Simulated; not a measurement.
# Tl2Pt2Ir2B2Ba, r2SCAN: a self-consistent calculation at fixed positions

Program: an electronic-structure code (development build), plane waves with its own PAW datasets. The cell is a stack of two films. It was generated, and needn't be a real material.

## Input

Lengths are in Å, energies in eV and positions fractional. Keys for the starting density, mixing and convergence are left out.

```yaml
crystal:
  lattice:
    - [4.198556, 5.0e-06, 0.001066]
    - [-5.0e-06, -4.288422, 0.001285]
    - [0.002818, -0.003324, 11.10031]
  atoms:
    - { symbol: Tl, position: [0.604232, 0.139317, 0.124857] }
    - { symbol: Tl, position: [0.594456, 0.658507, 0.341318] }
    - { symbol: Pt, position: [0.084263, 0.582996, 0.102895] }
    - { symbol: Pt, position: [0.08192, 0.152493, 0.350165] }
    - { symbol: Ir, position: [0.07689, 0.534761, 0.88843], spin: 1.0 }
    - { symbol: Ir, position: [0.637616, 0.018874, 0.892439], spin: -1.0 }
    - { symbol: B, position: [0.134986, 0.022071, 0.770258] }
    - { symbol: B, position: [0.073681, 0.977672, 0.560311] }
    - { symbol: Ba, position: [0.608525, 0.512866, 0.666146] }
kpoints:
  mp_grid: { grid: [4, 4, 2], shift: [0.5, 0.0, 0.5] }
magnetization:
  spin_polarized: true
scf:
  occupations: { method: fermi_dirac, width: 0.0348 }
hamiltonian:
  pseudopotentials: { kind: paw }
  xc: r2scan
basis:
  ecutwfc: 500
```

## Result

- Free energy: -78159.5648 eV per cell, -8684.3961 eV per atom (its zero depends on the PAW datasets)
- Energy extrapolated to zero smearing: -78159.5510 eV per cell
- Valence electrons: 112
- k-points at the start of the run: 16
- Spin: collinear
- Total spin moment of the cell: about 0.0 μB

Electrons near each atom are the smooth valence density's integral over a sphere (radii in Å: Tl 1.40, Pt 1.40, Ir 1.40, B 1.15, Ba 1.40). The spheres may overlap, only waves up to 11 Å⁻¹ are summed, and the values aren't ionic charges. The spin moments are the program's own, from other spheres that don't overlap.

| Atom | Electrons | Spin moment, μB |
|---|---|---|
| Tl 1 | 11.32 | 0.00 |
| Tl 2 | 11.23 | 0.00 |
| Pt 3 | 16.94 | -0.02 |
| Pt 4 | 16.75 | 0.01 |
| Ir 5 | 15.85 | -0.07 |
| Ir 6 | 15.75 | -0.05 |
| B 7 | 2.34 | 0.00 |
| B 8 | 2.16 | 0.11 |
| Ba 9 | 7.42 | 0.01 |

Long-wave Fourier components of the smooth valence density, as its integral over the cell times exp(-iG·r), in electrons:

| h k l | d, Å | Re | Im |
|---|---|---|---|
| 0 0 1 | 11.100 | 24.0 | -11.0 |
| 0 0 2 | 5.550 | -3.31 | 20.2 |
| 0 1 0 | 4.288 | -4.65 | -2.11 |
| 1 0 0 | 4.199 | 10.8 | 1.88 |
| 0 1 1 | 4.001 | -10.2 | 2.11 |
| 0 1 -1 | 3.999 | -1.28 | 4.69 |
| 1 0 1 | 3.928 | -0.78 | -3.34 |
| 1 0 -1 | 3.926 | 8.77 | 6.49 |
| 0 0 3 | 3.700 | 2.07 | -2.66 |
| 0 1 2 | 3.394 | 1.65 | 13.2 |
| 0 1 -2 | 3.393 | -3.66 | -8.56 |
| 1 0 2 | 3.349 | 3.40 | 3.65 |
| 1 0 -2 | 3.348 | 4.49 | -6.21 |
| 1 -1 0 | 3.000 | -13.5 | 11.8 |

This state isn't known to be the ground state.
